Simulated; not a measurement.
# F6Cr2K2, PBE +U: a self-consistent calculation at fixed positions

Program: an electronic-structure code (development build), plane waves with its own PAW datasets. The cell is strained, with displaced atoms. It was generated, and needn't be a real material.

## Input

Lengths are in Å, energies in eV and positions fractional. Keys for the starting density, mixing and convergence are left out.

```yaml
crystal:
  lattice:
    - [-3.01276, 3.004877, 4.008671]
    - [3.060181, -3.022007, 4.057374]
    - [2.95319, 2.962437, -4.021596]
  atoms:
    - { symbol: F, position: [0.751219, 0.24765, 0.493987] }
    - { symbol: F, position: [0.2667, 0.768619, 0.525114] }
    - { symbol: Cr, position: [0.51624, 0.000938, 0.515189] }
    - { symbol: Cr, position: [0.014411, 0.500871, 0.503092] }
    - { symbol: K, position: [0.228911, 0.265437, 0.994287] }
    - { symbol: K, position: [0.755835, 0.743086, 0.007252] }
    - { symbol: F, position: [0.724073, 0.229807, 0.954129] }
    - { symbol: F, position: [0.222235, 0.285069, 0.495051] }
    - { symbol: F, position: [0.263567, 0.759099, 0.03164] }
    - { symbol: F, position: [0.757931, 0.724539, 0.487132] }
kpoints:
  mp_grid: { grid: [4, 4, 4], shift: [0.5, 0.5, 0.0] }
magnetization:
  spin_polarized: true
scf:
  occupations: { method: cold, width: 0.0208 }
hamiltonian:
  pseudopotentials: { kind: paw }
  xc: pbe
  hubbard:
    projectors: all-electron-ortho-atomic
    sites:
      - { species: Cr, l: d, u_eff: 6.08 }
      - { species: F, l: p, u_eff: 0.0 }
    v: [{ species: [Cr, F], l: [d, p], v: 1.5, r_cut: 2.175 }]
basis:
  ecutwfc: 420
```

## Result

- Free energy: -14686.5663 eV per cell, -1468.6566 eV per atom (its zero depends on the PAW datasets)
- Energy extrapolated to zero smearing: -14686.5663 eV per cell
- Valence electrons: 88
- k-points at the start of the run: 32
- Spin: collinear
- Total spin moment of the cell: about 8.0 μB

Electrons near each atom are the smooth valence density's integral over a sphere (radii in Å: F 0.96, Cr 1.40, K 1.40). The spheres may overlap, only waves up to 11 Å⁻¹ are summed, and the values aren't ionic charges. The spin moments are the program's own, from other spheres that don't overlap.

| Atom | Electrons | Spin moment, μB |
|---|---|---|
| F 1 | 6.74 | 0.02 |
| F 2 | 6.76 | 0.02 |
| Cr 3 | 13.63 | 2.92 |
| Cr 4 | 13.66 | 2.88 |
| K 5 | 7.82 | 0.00 |
| K 6 | 7.82 | 0.00 |
| F 7 | 6.77 | 0.03 |
| F 8 | 6.77 | 0.03 |
| F 9 | 6.73 | 0.02 |
| F 10 | 6.73 | 0.02 |

Long-wave Fourier components of the smooth valence density, as its integral over the cell times exp(-iG·r), in electrons:

| h k l | d, Å | Re | Im |
|---|---|---|---|
| 0 1 0 | 4.848 | -1.38 | 0.12 |
| 0 1 -1 | 4.806 | -0.89 | -0.98 |
| 1 0 -1 | 4.793 | -0.24 | 0.71 |
| 1 0 0 | 4.787 | 0.38 | 0.25 |
| 1 -1 0 | 4.278 | -22.6 | 4.09 |
| 0 0 1 | 4.194 | -22.0 | 1.79 |
| 1 1 -1 | 4.033 | 21.6 | -0.64 |
| 1 -1 -1 | 3.006 | 18.4 | 0.84 |
| 1 -1 1 | 2.983 | 18.1 | -4.87 |
| 0 2 -1 | 2.951 | -18.1 | -2.31 |
| 2 0 -1 | 2.918 | -17.5 | 1.30 |
| 1 1 0 | 2.914 | -17.7 | 0.95 |
| 1 1 -2 | 2.899 | -17.6 | 0.30 |
| 1 -2 0 | 2.575 | -8.01 | -0.73 |

This state isn't known to be the ground state.
